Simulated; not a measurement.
# SmCs2Cd2Se6, PBE: a self-consistent calculation at fixed positions

Program: an electronic-structure code (development build), plane waves with its own PAW datasets. The cell is a crystal's, with a point defect. It was generated, and needn't be a real material.

## Input

Lengths are in Å, energies in eV and positions fractional. Keys for the starting density, mixing and convergence are left out.

```yaml
crystal:
  lattice:
    - [4.27095, -0.065111, -0.02756]
    - [2.254954, -7.834805, 0.160986]
    - [0.071799, 0.248117, -11.121699]
  atoms:
    - { symbol: Sm, position: [0.998598, 0.995657, 0.500456] }
    - { symbol: Cs, position: [0.750891, 0.513231, 0.746798] }
    - { symbol: Cs, position: [0.26106, 0.483436, 0.251581] }
    - { symbol: Cd, position: [0.45661, 0.083017, 0.745403] }
    - { symbol: Cd, position: [0.546303, 0.911367, 0.248454] }
    - { symbol: Se, position: [0.380849, 0.24798, 0.951233] }
    - { symbol: Se, position: [0.633849, 0.747035, 0.452183] }
    - { symbol: Se, position: [0.616013, 0.757302, 0.04531] }
    - { symbol: Se, position: [0.37422, 0.240787, 0.549441] }
    - { symbol: Se, position: [0.067648, 0.878164, 0.752079] }
    - { symbol: Se, position: [0.951957, 0.118577, 0.247755] }
kpoints:
  mp_grid: { grid: [5, 3, 2], shift: [0.5, 0.5, 0.5] }
magnetization:
  spin_polarized: false
scf:
  occupations: { method: fermi_dirac }
  lower_state_search: "off"
hamiltonian:
  pseudopotentials: { kind: paw }
  xc: pbe
total_charge: 1
basis:
  ecutwfc: 420
```

## Result

- Free energy: -68919.3956 eV per cell, -6265.3996 eV per atom (its zero depends on the PAW datasets)
- Energy extrapolated to zero smearing: -68918.9331 eV per cell
- Valence electrons: 169
- k-points at the start of the run: 15
- Spin: not polarised

Electrons near each atom are the smooth valence density's integral over a sphere (radii in Å: Sm 1.40, Cs 1.40, Cd 1.40, Se 1.40). The spheres may overlap, only waves up to 11 Å⁻¹ are summed, and the values aren't ionic charges.

| Atom | Electrons |
|---|---|
| Sm 1 | 13.59 |
| Cs 2 | 6.68 |
| Cs 3 | 6.68 |
| Cd 4 | 18.83 |
| Cd 5 | 18.81 |
| Se 6 | 14.66 |
| Se 7 | 14.96 |
| Se 8 | 14.68 |
| Se 9 | 14.99 |
| Se 10 | 14.89 |
| Se 11 | 14.89 |

Long-wave Fourier components of the smooth valence density, as its integral over the cell times exp(-iG·r), in electrons:

| h k l | d, Å | Re | Im |
|---|---|---|---|
| 0 0 1 | 11.113 | -15.1 | 0.51 |
| 0 1 0 | 7.794 | 54.8 | 1.03 |
| 0 1 -1 | 6.520 | -27.6 | -0.37 |
| 0 1 1 | 6.250 | 1.54 | 0.33 |
| 0 0 2 | 5.556 | -16.1 | -1.31 |
| 0 1 -2 | 4.624 | -23.0 | 2.13 |
| 0 1 2 | 4.431 | -25.4 | -1.69 |
| 1 1 0 | 4.150 | -33.5 | -1.19 |
| 1 0 0 | 4.085 | -32.2 | -0.83 |
| 0 2 0 | 3.897 | -14.3 | 0.22 |
| 1 1 1 | 3.890 | -27.5 | -0.28 |
| 1 1 -1 | 3.886 | 9.97 | -0.11 |
| 1 0 1 | 3.866 | 7.73 | -1.17 |
| 1 0 -1 | 3.804 | -29.9 | 0.07 |

This state isn't known to be the ground state.
